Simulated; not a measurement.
# O6Ti2La2, r2SCAN +U: a self-consistent calculation at fixed positions

Program: an electronic-structure code (development build), plane waves with its own PAW datasets. The cell matches entry 4124868 of the Crystallography Open Database, at 1.037 times its volume per atom.

## Input

Lengths are in Å, energies in eV and positions fractional. Keys for the starting density, mixing and convergence are left out.

```yaml
crystal:
  lattice:
    - [3.96751174, 3.96751174, 0.0]
    - [0.0, 3.96751174, 3.96751174]
    - [3.96751174, 0.0, 3.96751174]
  atoms:
    - { symbol: O, position: [0.0, 0.5, 0.5] }
    - { symbol: O, position: [0.5, 0.0, 0.0] }
    - { symbol: O, position: [0.0, 0.5, 0.0] }
    - { symbol: O, position: [0.5, 0.0, 0.5] }
    - { symbol: O, position: [0.0, 0.0, 0.5] }
    - { symbol: O, position: [0.5, 0.5, 0.0] }
    - { symbol: Ti, position: [0.25, 0.25, 0.25] }
    - { symbol: Ti, position: [0.75, 0.75, 0.75] }
    - { symbol: La, position: [0.0, 0.0, 0.0] }
    - { symbol: La, position: [0.5, 0.5, 0.5] }
kpoints:
  mp_grid: { grid: [4, 4, 4], shift: [0.0, 0.0, 0.0] }
magnetization:
  spin_polarized: true
scf:
  occupations: { method: fermi_dirac }
hamiltonian:
  pseudopotentials: { kind: paw }
  xc: r2scan
  hubbard:
    projectors: all-electron-ortho-atomic
    sites: [{ species: Ti, l: d, u: 4.92, j: 0.98 }]
basis:
  ecutwfc: 500
```

## Result

- Free energy: -20963.0769 eV per cell, -2096.3077 eV per atom (its zero depends on the PAW datasets)
- Energy extrapolated to zero smearing: -20963.0759 eV per cell
- Valence electrons: 82
- k-points at the start of the run: 36 (the crystal's symmetry wasn't imposed)
- Spin: collinear
- Total spin moment of the cell: about 2.0 μB

Electrons near each atom are the smooth valence density's integral over a sphere (radii in Å: O 0.95, Ti 1.40, La 1.40). The spheres may overlap, only waves up to 11 Å⁻¹ are summed, and the values aren't ionic charges. The spin moments are the program's own, from other spheres that don't overlap.

| Atom | Electrons | Spin moment, μB |
|---|---|---|
| O 1 | 5.79 | 0.00 |
| O 2 | 5.79 | 0.00 |
| O 3 | 5.79 | 0.01 |
| O 4 | 5.79 | 0.01 |
| O 5 | 5.79 | 0.01 |
| O 6 | 5.79 | 0.01 |
| Ti 7 | 11.92 | 0.67 |
| Ti 8 | 11.92 | 0.67 |
| La 9 | 8.03 | 0.03 |
| La 10 | 8.03 | 0.03 |

Long-wave Fourier components of the smooth valence density, as its integral over the cell times exp(-iG·r), in electrons:

| h k l | d, Å | Re | Im |
|---|---|---|---|
| 1 0 1 | 3.967 | -16.2 | 0.00 |
| 1 1 0 | 3.967 | -16.2 | 0.00 |
| 0 1 1 | 3.967 | -16.2 | 0.00 |
| 1 2 1 | 2.805 | 12.0 | 0.00 |
| 1 -1 0 | 2.805 | 12.0 | 0.00 |
| 0 1 -1 | 2.805 | 12.1 | 0.00 |
| 1 0 -1 | 2.805 | 12.0 | 0.00 |
| 1 1 2 | 2.805 | 12.0 | 0.00 |
| 2 1 1 | 2.805 | 11.9 | 0.00 |
| 1 2 0 | 2.393 | 0.00 | -0.11 |
| 1 -1 1 | 2.393 | 0.00 | 0.11 |
| 0 2 1 | 2.393 | 0.00 | 0.10 |
| 1 0 2 | 2.393 | 0.00 | -0.11 |
| 1 1 -1 | 2.393 | 0.00 | 0.11 |

This state isn't known to be the ground state.
